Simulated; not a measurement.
# O10RbNb3Sr2, r2SCAN: a self-consistent calculation at fixed positions

Program: an electronic-structure code (development build), plane waves with its own PAW datasets. The cell is disordered. It was generated, and needn't be a real material.

## Input

Lengths are in Å, energies in eV and positions fractional. Keys for the starting density, mixing and convergence are left out.

```yaml
crystal:
  lattice:
    - [6.549542, 1.101543, -0.282233]
    - [-0.913815, 6.209299, -0.55271]
    - [-0.128123, 0.212596, 6.200481]
  atoms:
    - { symbol: O, position: [0.091108, 0.578838, 0.456746] }
    - { symbol: O, position: [0.45939, 0.019828, 0.837073] }
    - { symbol: O, position: [0.210659, 0.709917, 0.253739] }
    - { symbol: O, position: [0.968509, 0.481206, 0.10168] }
    - { symbol: O, position: [0.471469, 0.300997, 0.859631] }
    - { symbol: O, position: [0.787004, 0.706895, 0.441017] }
    - { symbol: Rb, position: [0.546237, 0.376258, 0.297444] }
    - { symbol: O, position: [0.964746, 0.34939, 0.346906] }
    - { symbol: O, position: [0.642669, 0.160666, 0.692565] }
    - { symbol: Nb, position: [0.993859, 0.012492, 0.510788] }
    - { symbol: Nb, position: [0.304346, 0.641767, 0.889949] }
    - { symbol: Nb, position: [0.467753, 0.888343, 0.468379] }
    - { symbol: Sr, position: [0.128024, 0.106518, 0.029251] }
    - { symbol: Sr, position: [0.772873, 0.744071, 0.854548] }
    - { symbol: O, position: [0.94823, 0.737135, 0.232988] }
    - { symbol: O, position: [0.212119, 0.282118, 0.670249] }
kpoints:
  mp_grid: { grid: [3, 3, 3], shift: [0.5, 0.5, 0.5] }
magnetization:
  spin_polarized: false
scf:
  occupations: { method: fermi_dirac }
  lower_state_search: "off"
hamiltonian:
  pseudopotentials: { kind: paw }
  xc: r2scan
basis:
  ecutwfc: 500
```

## Result

- Free energy: -29734.0755 eV per cell, -1858.3797 eV per atom (its zero depends on the PAW datasets)
- Energy extrapolated to zero smearing: -29733.8801 eV per cell
- Valence electrons: 128
- k-points at the start of the run: 14
- Spin: not polarised

Electrons near each atom are the smooth valence density's integral over a sphere (radii in Å: O 0.95, Rb 1.40, Nb 1.40, Sr 1.40). The spheres may overlap, only waves up to 11 Å⁻¹ are summed, and the values aren't ionic charges.

| Atom | Electrons |
|---|---|
| O 1 | 5.35 |
| O 2 | 5.50 |
| O 3 | 5.52 |
| O 4 | 5.47 |
| O 5 | 5.44 |
| O 6 | 5.51 |
| Rb 7 | 7.53 |
| O 8 | 5.41 |
| O 9 | 5.44 |
| Nb 10 | 10.93 |
| Nb 11 | 10.86 |
| Nb 12 | 10.93 |
| Sr 13 | 8.09 |
| Sr 14 | 8.10 |
| O 15 | 5.48 |
| O 16 | 5.42 |

Long-wave Fourier components of the smooth valence density, as its integral over the cell times exp(-iG·r), in electrons:

| h k l | d, Å | Re | Im |
|---|---|---|---|
| 1 0 0 | 6.635 | 6.81 | -10.3 |
| 0 1 0 | 6.291 | 1.52 | 9.97 |
| 0 0 1 | 6.188 | -9.66 | 0.40 |
| 1 0 -1 | 4.657 | -7.49 | 11.0 |
| 1 1 0 | 4.614 | -8.49 | 6.54 |
| 0 1 -1 | 4.525 | -18.3 | -15.0 |
| 1 -1 0 | 4.517 | -4.17 | -2.98 |
| 1 0 1 | 4.404 | -2.32 | -27.5 |
| 0 1 1 | 4.306 | -1.24 | 9.89 |
| 1 1 -1 | 3.840 | 8.34 | 6.52 |
| 1 -1 -1 | 3.653 | 8.41 | -11.6 |
| 1 -1 1 | 3.644 | -5.32 | 1.93 |
| 1 1 1 | 3.572 | -4.18 | -2.99 |
| 2 0 0 | 3.318 | 16.0 | 1.26 |

This state isn't known to be the ground state.
